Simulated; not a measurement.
# NaS, PBE: a self-consistent calculation at fixed positions

Program: an electronic-structure code (development build), plane waves with its own PAW datasets. The cell is a known structure type with other elements put in, at an estimated volume. It was generated, and needn't be a real material.

## Input

Lengths are in Å, energies in eV and positions fractional. Keys for the starting density, mixing and convergence are left out.

```yaml
crystal:
  lattice:
    - [0.0, 2.799511, 2.799511]
    - [2.799511, 0.0, 2.799511]
    - [2.799511, 2.799511, 0.0]
  atoms:
    - { symbol: Na, position: [0.0, 0.0, 0.0] }
    - { symbol: S, position: [0.5, 0.5, 0.5] }
kpoints:
  mp_grid: { grid: [6, 6, 6], shift: [0.0, 0.0, 0.0] }
magnetization:
  spin_polarized: false
scf:
  occupations: { method: fermi_dirac }
  lower_state_search: "off"
hamiltonian:
  pseudopotentials: { kind: paw }
  xc: pbe
basis:
  ecutwfc: 420
```

## Result

- Free energy: -2389.1310 eV per cell, -1194.5655 eV per atom (its zero depends on the PAW datasets)
- Energy extrapolated to zero smearing: -2389.0770 eV per cell
- Valence electrons: 15
- k-points at the start of the run: 16
- Spin: not polarised

Electrons near each atom are the smooth valence density's integral over a sphere (radii in Å: Na 1.40, S 1.32). The spheres may overlap, only waves up to 11 Å⁻¹ are summed, and the values aren't ionic charges.

| Atom | Electrons |
|---|---|
| Na 1 | 8.35 |
| S 2 | 5.07 |

Long-wave Fourier components of the smooth valence density, as its integral over the cell times exp(-iG·r), in electrons:

| h k l | d, Å | Re | Im |
|---|---|---|---|
| 0 0 1 | 3.233 | 3.92 | 0.00 |
| 0 1 0 | 3.233 | 3.92 | 0.00 |
| 1 0 0 | 3.233 | 3.92 | 0.00 |
| 1 1 1 | 3.233 | 3.92 | 0.00 |
| 0 1 1 | 2.800 | 8.71 | 0.00 |
| 1 0 1 | 2.800 | 8.71 | 0.00 |
| 1 1 0 | 2.800 | 8.71 | 0.00 |
| 1 2 1 | 1.980 | 6.03 | 0.00 |
| 2 1 1 | 1.980 | 6.03 | 0.00 |
| 0 1 -1 | 1.980 | 6.03 | 0.00 |
| 1 0 -1 | 1.980 | 6.03 | 0.00 |
| 1 1 2 | 1.980 | 6.03 | 0.00 |
| 1 -1 0 | 1.980 | 6.03 | 0.00 |
| 0 1 2 | 1.688 | 4.35 | 0.00 |

This state isn't known to be the ground state.
